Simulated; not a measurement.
# VF3K, HSE06: a self-consistent calculation at fixed positions

Program: an electronic-structure code (development build), plane waves with its own PAW datasets. The cell is strained, with displaced atoms. It was generated, and needn't be a real material.

## Input

Lengths are in Å, energies in eV and positions fractional. Keys for the starting density, mixing and convergence are left out.

```yaml
crystal:
  lattice:
    - [4.23594, 0.002954, -0.030647]
    - [0.002954, 4.168753, -0.002549]
    - [-0.030647, -0.002549, 4.223914]
  atoms:
    - { symbol: V, position: [0.5002, 0.505267, 0.502262], spin: 2.0 }
    - { symbol: F, position: [0.502201, 0.504594, 0.002046] }
    - { symbol: F, position: [0.992238, 0.507554, 0.502733] }
    - { symbol: F, position: [0.498285, 0.998374, 0.50717] }
    - { symbol: K, position: [0.007093, 0.003926, 0.996498] }
kpoints:
  mp_grid: { grid: [4, 4, 4], shift: [0, 0, 0] }
magnetization:
  spin_polarized: true
scf:
  occupations: { method: fermi_dirac }
hamiltonian:
  pseudopotentials: { kind: paw }
  xc: hse06
basis:
  ecutwfc: 420
```

## Result

- Free energy: -6880.9420 eV per cell, -1376.1884 eV per atom (its zero depends on the PAW datasets)
- Energy extrapolated to zero smearing: -6880.9420 eV per cell
- Valence electrons: 43
- k-points at the start of the run: 36
- Spin: collinear
- Total spin moment of the cell: about 3.0 μB

Electrons near each atom are the smooth valence density's integral over a sphere (radii in Å: V 1.40, F 0.96, K 1.40). The spheres may overlap, only waves up to 11 Å⁻¹ are summed, and the values aren't ionic charges. The spin moments are the program's own, from other spheres that don't overlap.

| Atom | Electrons | Spin moment, μB |
|---|---|---|
| V 1 | 12.14 | 2.26 |
| F 2 | 6.76 | 0.02 |
| F 3 | 6.76 | 0.02 |
| F 4 | 6.77 | 0.03 |
| K 5 | 7.80 | 0.00 |

Long-wave Fourier components of the smooth valence density, as its integral over the cell times exp(-iG·r), in electrons:

| h k l | d, Å | Re | Im |
|---|---|---|---|
| 1 0 0 | 4.236 | -9.93 | 0.06 |
| 0 0 1 | 4.224 | -9.91 | 0.60 |
| 0 1 0 | 4.169 | -9.87 | 0.72 |
| 1 0 -1 | 3.013 | 7.89 | -0.28 |
| 1 1 0 | 2.973 | 7.79 | -1.00 |
| 1 0 1 | 2.969 | 7.79 | -0.46 |
| 1 -1 0 | 2.969 | 7.82 | -0.29 |
| 0 1 -1 | 2.969 | 7.79 | -0.78 |
| 0 1 1 | 2.965 | 7.77 | -0.34 |
| 1 1 -1 | 2.444 | 11.4 | 0.05 |
| 1 -1 -1 | 2.440 | 11.3 | 0.41 |
| 1 1 1 | 2.419 | 11.3 | -0.30 |
| 1 -1 1 | 2.418 | 11.3 | 0.06 |
| 2 0 0 | 2.118 | 22.3 | 0.09 |

This state isn't known to be the ground state. A hybrid can settle in a wrong state on a partly filled d or f shell, so these values are doubtful.
